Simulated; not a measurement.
# SeBr6Cs2, r2SCAN: a self-consistent calculation at fixed positions

Program: an electronic-structure code (development build), plane waves with its own PAW datasets. The cell is a known structure type with other elements put in, at an estimated volume. It was generated, and needn't be a real material.

## Input

Lengths are in Å, energies in eV and positions fractional. Keys for the starting density, mixing and convergence are left out.

```yaml
crystal:
  lattice:
    - [0.0, 5.470444, 5.470444]
    - [5.470444, 0.0, 5.470444]
    - [5.470444, 5.470444, 0.0]
  atoms:
    - { symbol: Se, position: [0.0, 0.0, 0.0] }
    - { symbol: Br, position: [0.76322, 0.23678, 0.23678] }
    - { symbol: Br, position: [0.23678, 0.76322, 0.23678] }
    - { symbol: Br, position: [0.23678, 0.76322, 0.76322] }
    - { symbol: Br, position: [0.76322, 0.23678, 0.76322] }
    - { symbol: Br, position: [0.23678, 0.23678, 0.76322] }
    - { symbol: Br, position: [0.76322, 0.76322, 0.23678] }
    - { symbol: Cs, position: [0.25, 0.25, 0.25] }
    - { symbol: Cs, position: [0.75, 0.75, 0.75] }
kpoints:
  mp_grid: { grid: [3, 3, 3], shift: [0.0, 0.0, 0.0] }
magnetization:
  spin_polarized: false
scf:
  occupations: { method: gaussian, width: 0.0106 }
  lower_state_search: "off"
hamiltonian:
  pseudopotentials: { kind: paw }
  xc: r2scan
basis:
  ecutwfc: 500
```

## Result

- Free energy: -33616.9860 eV per cell, -3735.2207 eV per atom (its zero depends on the PAW datasets)
- Energy extrapolated to zero smearing: -33616.9860 eV per cell
- Valence electrons: 76
- k-points at the start of the run: 4
- Spin: not polarised

Electrons near each atom are the smooth valence density's integral over a sphere (radii in Å: Se 1.40, Br 1.40, Cs 1.40). The spheres may overlap, only waves up to 11 Å⁻¹ are summed, and the values aren't ionic charges.

| Atom | Electrons |
|---|---|
| Se 1 | 14.71 |
| Br 2 | 6.04 |
| Br 3 | 6.04 |
| Br 4 | 6.04 |
| Br 5 | 6.04 |
| Br 6 | 6.04 |
| Br 7 | 6.04 |
| Cs 8 | 6.67 |
| Cs 9 | 6.67 |

Long-wave Fourier components of the smooth valence density, as its integral over the cell times exp(-iG·r), in electrons:

| h k l | d, Å | Re | Im |
|---|---|---|---|
| 0 0 1 | 6.317 | 17.1 | 0.00 |
| 0 1 0 | 6.317 | 17.1 | 0.00 |
| 1 0 0 | 6.317 | 17.1 | 0.00 |
| 1 1 1 | 6.317 | 17.1 | 0.00 |
| 0 1 1 | 5.470 | 12.3 | 0.00 |
| 1 0 1 | 5.470 | 12.3 | 0.00 |
| 1 1 0 | 5.470 | 12.3 | 0.00 |
| 0 1 -1 | 3.868 | 12.9 | 0.00 |
| 1 0 -1 | 3.868 | 12.9 | 0.00 |
| 1 1 2 | 3.868 | 12.9 | 0.00 |
| 1 2 1 | 3.868 | 12.9 | 0.00 |
| 1 -1 0 | 3.868 | 12.9 | 0.00 |
| 2 1 1 | 3.868 | 12.9 | 0.00 |
| 0 1 2 | 3.299 | 10.7 | 0.00 |

This state isn't known to be the ground state.
